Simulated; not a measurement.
# Er2Ni2Si4, PBE: a self-consistent calculation at fixed positions

Program: an electronic-structure code (development build), plane waves with its own PAW datasets. The cell matches entry 2207923 of the Crystallography Open Database, at 1.001 times its volume per atom.

## Input

Lengths are in Å, energies in eV and positions fractional. Keys for the starting density, mixing and convergence are left out.

```yaml
crystal:
  lattice:
    - [3.943842, 0.0, 0.0]
    - [1.971921, -8.254227, 0.0]
    - [0.0, 0.0, -3.933438]
  atoms:
    - { symbol: Er, position: [0.10553, 0.78894, 0.75] }
    - { symbol: Er, position: [0.89447, 0.21106, 0.25] }
    - { symbol: Ni, position: [0.32389, 0.35222, 0.75] }
    - { symbol: Ni, position: [0.67611, 0.64778, 0.25] }
    - { symbol: Si, position: [0.46055, 0.0789, 0.75] }
    - { symbol: Si, position: [0.53945, 0.9211, 0.25] }
    - { symbol: Si, position: [0.74973, 0.50054, 0.75] }
    - { symbol: Si, position: [0.25027, 0.49946, 0.25] }
kpoints:
  mp_grid: { grid: [5, 2, 5], shift: [0.0, 0.5, 0.0] }
magnetization:
  spin_polarized: false
scf:
  occupations: { method: fermi_dirac }
  lower_state_search: "off"
hamiltonian:
  pseudopotentials: { kind: paw }
  xc: pbe
basis:
  ecutwfc: 420
```

## Result

- Free energy: -38400.8990 eV per cell, -4800.1124 eV per atom (its zero depends on the PAW datasets)
- Energy extrapolated to zero smearing: -38400.3439 eV per cell
- Valence electrons: 96
- k-points at the start of the run: 15
- Spin: not polarised

Electrons near each atom are the smooth valence density's integral over a sphere (radii in Å: Er 1.40, Ni 1.38, Si 1.40). The spheres may overlap, only waves up to 11 Å⁻¹ are summed, and the values aren't ionic charges.

| Atom | Electrons |
|---|---|
| Er 1 | 20.09 |
| Er 2 | 20.09 |
| Ni 3 | 18.26 |
| Ni 4 | 18.26 |
| Si 5 | 3.64 |
| Si 6 | 3.64 |
| Si 7 | 3.68 |
| Si 8 | 3.68 |

Long-wave Fourier components of the smooth valence density, as its integral over the cell times exp(-iG·r), in electrons:

| h k l | d, Å | Re | Im |
|---|---|---|---|
| 0 1 0 | 8.254 | -11.5 | 0.00 |
| 0 2 0 | 4.127 | -32.8 | 0.00 |
| 1 0 0 | 3.836 | 9.19 | 0.00 |
| 1 1 0 | 3.836 | 9.19 | 0.00 |
| 0 1 1 | 3.551 | -6.06 | 0.00 |
| 0 1 -1 | 3.551 | 6.06 | 0.00 |
| 1 2 0 | 3.206 | 13.5 | 0.00 |
| 1 -1 0 | 3.206 | 13.5 | 0.00 |
| 0 2 1 | 2.847 | -37.1 | 0.00 |
| 0 2 -1 | 2.847 | 37.1 | 0.00 |
| 0 3 0 | 2.751 | 4.69 | 0.00 |
| 1 0 1 | 2.746 | 38.8 | 0.00 |
| 1 0 -1 | 2.746 | -38.8 | 0.00 |
| 1 1 1 | 2.746 | -38.8 | 0.00 |

This state isn't known to be the ground state.
